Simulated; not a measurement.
# Cl4Pb2Cd2, BLYP: a self-consistent calculation at fixed positions

Program: an electronic-structure code (development build), plane waves with its own PAW datasets. The cell is a known structure type with other elements put in, at an estimated volume. It was generated, and needn't be a real material.

## Input

Lengths are in Å, energies in eV and positions fractional. Keys for the starting density, mixing and convergence are left out.

```yaml
crystal:
  lattice:
    - [-6.026153, 0.0, 0.0]
    - [0.0, -4.013392, 5.111219]
    - [0.0, 4.013392, 5.111219]
  atoms:
    - { symbol: Cl, position: [0.75, 0.3213, 0.0147] }
    - { symbol: Cl, position: [0.25, 0.0147, 0.3213] }
    - { symbol: Cl, position: [0.75, 0.9547, 0.6869] }
    - { symbol: Cl, position: [0.25, 0.6869, 0.9547] }
    - { symbol: Pb, position: [0.75, 0.7719, 0.2281] }
    - { symbol: Pb, position: [0.25, 0.2281, 0.7719] }
    - { symbol: Cd, position: [0.0, 0.4907, 0.4907] }
    - { symbol: Cd, position: [0.5, 0.4907, 0.4907] }
kpoints:
  mp_grid: { grid: [3, 3, 3], shift: [0.5, 0.0, 0.0] }
magnetization:
  spin_polarized: false
scf:
  occupations: { method: fermi_dirac, width: 0.0283 }
  lower_state_search: "off"
hamiltonian:
  pseudopotentials: { kind: paw }
  xc: blyp
total_charge: 1
basis:
  ecutwfc: 420
```

## Result

- Free energy: -44755.0623 eV per cell, -5594.3828 eV per atom (its zero depends on the PAW datasets)
- Energy extrapolated to zero smearing: -44755.0546 eV per cell
- Valence electrons: 95
- k-points at the start of the run: 8
- Spin: not polarised

Electrons near each atom are the smooth valence density's integral over a sphere (radii in Å: Cl 1.28, Pb 1.40, Cd 1.40). The spheres may overlap, only waves up to 11 Å⁻¹ are summed, and the values aren't ionic charges.

| Atom | Electrons |
|---|---|
| Cl 1 | 6.02 |
| Cl 2 | 6.02 |
| Cl 3 | 6.02 |
| Cl 4 | 6.02 |
| Pb 5 | 11.79 |
| Pb 6 | 11.79 |
| Cd 7 | 18.70 |
| Cd 8 | 18.70 |

Long-wave Fourier components of the smooth valence density, as its integral over the cell times exp(-iG·r), in electrons:

| h k l | d, Å | Re | Im |
|---|---|---|---|
| 0 0 1 | 6.313 | -25.6 | -0.80 |
| 0 1 0 | 6.313 | -25.6 | -0.80 |
| 0 1 1 | 5.111 | 42.3 | 3.06 |
| 1 0 1 | 4.359 | 12.0 | 0.42 |
| 1 0 -1 | 4.359 | -12.0 | 0.42 |
| 1 1 0 | 4.359 | -12.0 | -0.42 |
| 1 -1 0 | 4.359 | 12.0 | -0.42 |
| 0 1 -1 | 4.013 | 8.91 | 0.00 |
| 1 1 -1 | 3.340 | 11.2 | 0.00 |
| 1 -1 1 | 3.340 | -11.2 | 0.00 |
| 0 0 2 | 3.157 | 14.5 | 4.81 |
| 0 2 0 | 3.157 | 14.5 | 4.81 |
| 0 1 2 | 3.137 | -34.3 | -5.90 |
| 0 2 1 | 3.137 | -34.3 | -5.90 |

This state isn't known to be the ground state.
